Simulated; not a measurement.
# Lu2Sb4, PBEsol: a self-consistent calculation at fixed positions

Program: an electronic-structure code (development build), plane waves with its own PAW datasets. The cell is a known structure type with other elements put in, at an estimated volume. It was generated, and needn't be a real material.

## Input

Lengths are in Å, energies in eV and positions fractional. Keys for the starting density, mixing and convergence are left out.

```yaml
crystal:
  lattice:
    - [0.0, 4.247492, 4.247492]
    - [4.247492, 0.0, 4.247492]
    - [4.247492, 4.247492, 0.0]
  atoms:
    - { symbol: Lu, position: [0.0, 0.0, 0.0] }
    - { symbol: Lu, position: [0.25, 0.25, 0.25] }
    - { symbol: Sb, position: [0.625, 0.625, 0.625] }
    - { symbol: Sb, position: [0.125, 0.625, 0.625] }
    - { symbol: Sb, position: [0.625, 0.625, 0.125] }
    - { symbol: Sb, position: [0.625, 0.125, 0.625] }
kpoints:
  mp_grid: { grid: [4, 4, 4], shift: [0.0, 0.0, 0.0] }
magnetization:
  spin_polarized: false
scf:
  occupations: { method: cold, width: 0.1297 }
  lower_state_search: "off"
hamiltonian:
  pseudopotentials: { kind: paw }
  xc: pbesol
basis:
  ecutwfc: 420
```

## Result

- Free energy: -54855.5406 eV per cell, -9142.5901 eV per atom (its zero depends on the PAW datasets)
- Energy extrapolated to zero smearing: -54855.5303 eV per cell
- Valence electrons: 110
- k-points at the start of the run: 8
- Spin: not polarised

Electrons near each atom are the smooth valence density's integral over a sphere (radii in Å: Lu 1.40, Sb 1.40). The spheres may overlap, only waves up to 11 Å⁻¹ are summed, and the values aren't ionic charges.

| Atom | Electrons |
|---|---|
| Lu 1 | 22.74 |
| Lu 2 | 22.74 |
| Sb 3 | 13.17 |
| Sb 4 | 13.17 |
| Sb 5 | 13.17 |
| Sb 6 | 13.17 |

Long-wave Fourier components of the smooth valence density, as its integral over the cell times exp(-iG·r), in electrons:

| h k l | d, Å | Re | Im |
|---|---|---|---|
| 0 0 1 | 4.905 | 4.24 | -4.24 |
| 0 1 0 | 4.905 | 4.24 | -4.24 |
| 1 0 0 | 4.905 | 4.24 | -4.24 |
| 1 1 1 | 4.905 | 4.24 | 4.24 |
| 0 1 -1 | 3.003 | 34.1 | 0.00 |
| 1 0 -1 | 3.003 | 34.1 | 0.00 |
| 1 1 2 | 3.003 | 34.1 | 0.00 |
| 1 2 1 | 3.003 | 34.1 | 0.00 |
| 1 -1 0 | 3.003 | 34.1 | 0.00 |
| 2 1 1 | 3.003 | 34.1 | 0.00 |
| 0 1 2 | 2.561 | 26.3 | 26.3 |
| 0 2 1 | 2.561 | 26.3 | 26.3 |
| 1 0 2 | 2.561 | 26.3 | 26.3 |
| 1 1 -1 | 2.561 | 26.3 | -26.3 |

This state isn't known to be the ground state.
